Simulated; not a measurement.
# Au2Li4Sb2Rh2Se4, PBE: a self-consistent calculation at fixed positions

Program: an electronic-structure code (development build), plane waves with its own PAW datasets. The cell is a stack of two films. It was generated, and needn't be a real material.

## Input

Lengths are in Å, energies in eV and positions fractional. Keys for the starting density, mixing and convergence are left out.

```yaml
crystal:
  lattice:
    - [4.487477, -0.00546, -0.002833]
    - [2.248467, -3.891069, -0.003513]
    - [-0.009571, 0.008178, 15.191391]
  atoms:
    - { symbol: Au, position: [0.705635, 0.166002, 0.152675] }
    - { symbol: Au, position: [0.03792, 0.457275, 0.403551] }
    - { symbol: Li, position: [0.381362, 0.790417, 0.091356] }
    - { symbol: Li, position: [0.654667, 0.178463, 0.342129] }
    - { symbol: Sb, position: [0.966858, 0.479581, 0.229049] }
    - { symbol: Sb, position: [0.336142, 0.832165, 0.464282] }
    - { symbol: Li, position: [0.033493, 0.480788, 0.029005] }
    - { symbol: Li, position: [0.371858, 0.822309, 0.278051] }
    - { symbol: Rh, position: [0.193368, 0.3983, 0.545133] }
    - { symbol: Rh, position: [0.516237, 0.705035, 0.777988] }
    - { symbol: Se, position: [0.498259, 0.725064, 0.604511] }
    - { symbol: Se, position: [0.843846, 0.067651, 0.829223] }
    - { symbol: Se, position: [0.149629, 0.421266, 0.716205] }
    - { symbol: Se, position: [0.531788, 0.721066, 0.952559] }
kpoints:
  mp_grid: { grid: [5, 5, 2], shift: [0.0, 0.5, 0.5] }
magnetization:
  spin_polarized: false
scf:
  occupations: { method: fermi_dirac }
  lower_state_search: "off"
hamiltonian:
  pseudopotentials: { kind: paw }
  xc: pbe
basis:
  ecutwfc: 420
```

## Result

- Free energy: -74768.3277 eV per cell, -5340.5948 eV per atom (its zero depends on the PAW datasets)
- Energy extrapolated to zero smearing: -74768.2391 eV per cell
- Valence electrons: 178
- k-points at the start of the run: 25
- Spin: not polarised

Electrons near each atom are the smooth valence density's integral over a sphere (radii in Å: Au 1.40, Li 1.40, Sb 1.40, Rh 1.40, Se 1.40). The spheres may overlap, only waves up to 11 Å⁻¹ are summed, and the values aren't ionic charges.

| Atom | Electrons |
|---|---|
| Au 1 | 17.91 |
| Au 2 | 18.34 |
| Li 3 | 3.07 |
| Li 4 | 2.80 |
| Sb 5 | 13.33 |
| Sb 6 | 13.56 |
| Li 7 | 2.74 |
| Li 8 | 2.96 |
| Rh 9 | 16.65 |
| Rh 10 | 16.11 |
| Se 11 | 15.27 |
| Se 12 | 14.79 |
| Se 13 | 14.90 |
| Se 14 | 14.99 |

Long-wave Fourier components of the smooth valence density, as its integral over the cell times exp(-iG·r), in electrons:

| h k l | d, Å | Re | Im |
|---|---|---|---|
| 0 0 1 | 15.191 | -20.0 | 13.5 |
| 0 0 2 | 7.596 | -7.64 | -0.43 |
| 0 0 3 | 5.064 | -28.4 | -7.94 |
| 1 1 0 | 3.891 | -15.7 | -23.3 |
| 0 1 0 | 3.888 | -29.1 | 11.9 |
| 1 0 0 | 3.883 | -6.13 | -6.24 |
| 0 0 4 | 3.798 | 6.93 | 9.65 |
| 1 1 -1 | 3.771 | 13.3 | -2.31 |
| 0 1 -1 | 3.768 | 42.8 | -1.25 |
| 1 1 1 | 3.768 | 36.1 | 9.22 |
| 0 1 1 | 3.766 | 2.03 | 0.16 |
| 1 0 -1 | 3.762 | -22.0 | 57.5 |
| 1 0 1 | 3.761 | -1.15 | 18.4 |
| 1 1 -2 | 3.465 | -12.1 | -13.3 |

This state isn't known to be the ground state.
